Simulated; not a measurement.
# Tl3Y3Mg3, a composed functional: a self-consistent calculation at fixed positions

Program: an electronic-structure code (development build), plane waves with its own PAW datasets. The cell is strained, with displaced atoms. It was generated, and needn't be a real material.

## Input

Lengths are in Å, energies in eV and positions fractional. Keys for the starting density, mixing and convergence are left out.

```yaml
crystal:
  lattice:
    - [3.663737, 6.545908, 0.166881]
    - [-3.726759, 6.582293, 0.096398]
    - [0.043187, 0.093137, 4.600379]
  atoms:
    - { symbol: Tl, position: [0.349017, 0.335815, 0.52004] }
    - { symbol: Tl, position: [0.663243, 0.64324, 0.528073] }
    - { symbol: "Y", position: [0.585264, 0.428953, 0.036228] }
    - { symbol: "Y", position: [0.456311, 0.974716, 0.954775] }
    - { symbol: "Y", position: [0.977751, 0.576547, 0.977396] }
    - { symbol: Tl, position: [0.006578, 0.994805, 0.043336] }
    - { symbol: Mg, position: [0.233398, 0.743412, 0.508829] }
    - { symbol: Mg, position: [0.751067, 0.015573, 0.526698] }
    - { symbol: Mg, position: [0.986117, 0.268309, 0.484086] }
kpoints:
  mp_grid: { grid: [2, 2, 2], shift: [0, 0, 0] }
magnetization:
  spin_polarized: false
scf:
  occupations: { method: gaussian, width: 0.0898 }
hamiltonian:
  pseudopotentials: { kind: paw }
  xc:
    exchange: pbe
    correlation: pbe
    exx: { coeff: 0.343, omega: 0.154 }
basis:
  ecutwfc: 420
```

## Result

The hybrid ran on the mesh above. Its free energy and density were then corrected to a 3×3×4 mesh, by adding the change that a PBE run showed between the two meshes.

- Free energy: -51678.5486 eV per cell, -5742.0610 eV per atom (its zero depends on the PAW datasets)
- Valence electrons: 102
- k-points at the start of the run: 8
- Spin: not polarised

Electrons near each atom are the smooth valence density's integral over a sphere (radii in Å: Tl 1.40, Y 1.40, Mg 1.40). The spheres may overlap, only waves up to 11 Å⁻¹ are summed, and the values aren't ionic charges.

| Atom | Electrons |
|---|---|
| Tl 1 | 11.57 |
| Tl 2 | 11.66 |
| Y 3 | 8.79 |
| Y 4 | 8.76 |
| Y 5 | 8.76 |
| Tl 6 | 11.50 |
| Mg 7 | 9.01 |
| Mg 8 | 9.02 |
| Mg 9 | 9.03 |

Long-wave Fourier components of the smooth valence density, as the integral over the cell of the density times exp(-iG·r), in electrons:

| h k l | d, Å | Re | Im |
|---|---|---|---|
| 1 1 0 | 6.560 | 4.76 | -0.62 |
| 0 1 0 | 6.467 | -1.24 | 0.38 |
| 1 0 0 | 6.410 | 1.31 | 4.26 |
| 0 0 1 | 4.597 | -12.7 | 2.87 |
| 1 1 1 | 3.838 | -0.38 | -8.91 |
| 1 0 1 | 3.802 | 3.86 | -2.84 |
| 1 2 0 | 3.781 | 10.8 | 7.51 |
| 0 1 1 | 3.752 | 3.56 | 2.76 |
| 2 1 0 | 3.747 | 13.5 | -5.79 |
| 0 1 -1 | 3.741 | 8.77 | 2.96 |
| 1 1 -1 | 3.695 | 2.29 | 4.60 |
| 1 -1 0 | 3.695 | 7.43 | 2.63 |
| 1 0 -1 | 3.673 | 4.03 | 5.09 |
| 2 2 0 | 3.280 | 2.74 | 3.08 |

This state isn't known to be the ground state.
